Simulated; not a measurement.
# Rh4Sr2, PBE: a self-consistent calculation at fixed positions

Program: an electronic-structure code (development build), plane waves with its own PAW datasets. The cell is a known structure type with other elements put in, at an estimated volume. It was generated, and needn't be a real material.

## Input

Lengths are in Å, energies in eV and positions fractional. Keys for the starting density, mixing and convergence are left out.

```yaml
crystal:
  lattice:
    - [0.0, 3.805835, 3.805835]
    - [3.805835, 0.0, 3.805835]
    - [3.805835, 3.805835, 0.0]
  atoms:
    - { symbol: Rh, position: [0.625, 0.625, 0.625] }
    - { symbol: Rh, position: [0.125, 0.625, 0.625] }
    - { symbol: Rh, position: [0.625, 0.625, 0.125] }
    - { symbol: Rh, position: [0.625, 0.125, 0.625] }
    - { symbol: Sr, position: [0.0, 0.0, 0.0] }
    - { symbol: Sr, position: [0.25, 0.25, 0.25] }
kpoints:
  mp_grid: { grid: [4, 4, 4], shift: [0.0, 0.0, 0.0] }
magnetization:
  spin_polarized: false
scf:
  occupations: { method: fermi_dirac }
  lower_state_search: "off"
hamiltonian:
  pseudopotentials: { kind: paw }
  xc: pbe
basis:
  ecutwfc: 420
```

## Result

- Free energy: -32701.2748 eV per cell, -5450.2125 eV per atom (its zero depends on the PAW datasets)
- Energy extrapolated to zero smearing: -32701.1645 eV per cell
- Valence electrons: 88
- k-points at the start of the run: 8
- Spin: not polarised

Electrons near each atom are the smooth valence density's integral over a sphere (radii in Å: Rh 1.40, Sr 1.40). The spheres may overlap, only waves up to 11 Å⁻¹ are summed, and the values aren't ionic charges.

| Atom | Electrons |
|---|---|
| Rh 1 | 16.32 |
| Rh 2 | 16.32 |
| Rh 3 | 16.32 |
| Rh 4 | 16.32 |
| Sr 5 | 8.25 |
| Sr 6 | 8.25 |

Long-wave Fourier components of the smooth valence density, as its integral over the cell times exp(-iG·r), in electrons:

| h k l | d, Å | Re | Im |
|---|---|---|---|
| 1 1 1 | 4.395 | -12.5 | -12.5 |
| 0 0 1 | 4.395 | -12.5 | 12.5 |
| 0 1 0 | 4.395 | -12.5 | 12.5 |
| 1 0 0 | 4.395 | -12.5 | 12.5 |
| 1 1 2 | 2.691 | 7.86 | 0.00 |
| 1 2 1 | 2.691 | 7.86 | 0.00 |
| 1 -1 0 | 2.691 | 7.86 | 0.00 |
| 2 1 1 | 2.691 | 7.86 | 0.00 |
| 0 1 -1 | 2.691 | 7.86 | 0.00 |
| 1 0 -1 | 2.691 | 7.86 | 0.00 |
| 1 2 2 | 2.295 | 14.6 | -14.6 |
| 2 1 2 | 2.295 | 14.6 | -14.6 |
| 2 2 1 | 2.295 | 14.6 | -14.6 |
| 0 1 2 | 2.295 | 14.6 | 14.6 |

This state isn't known to be the ground state.
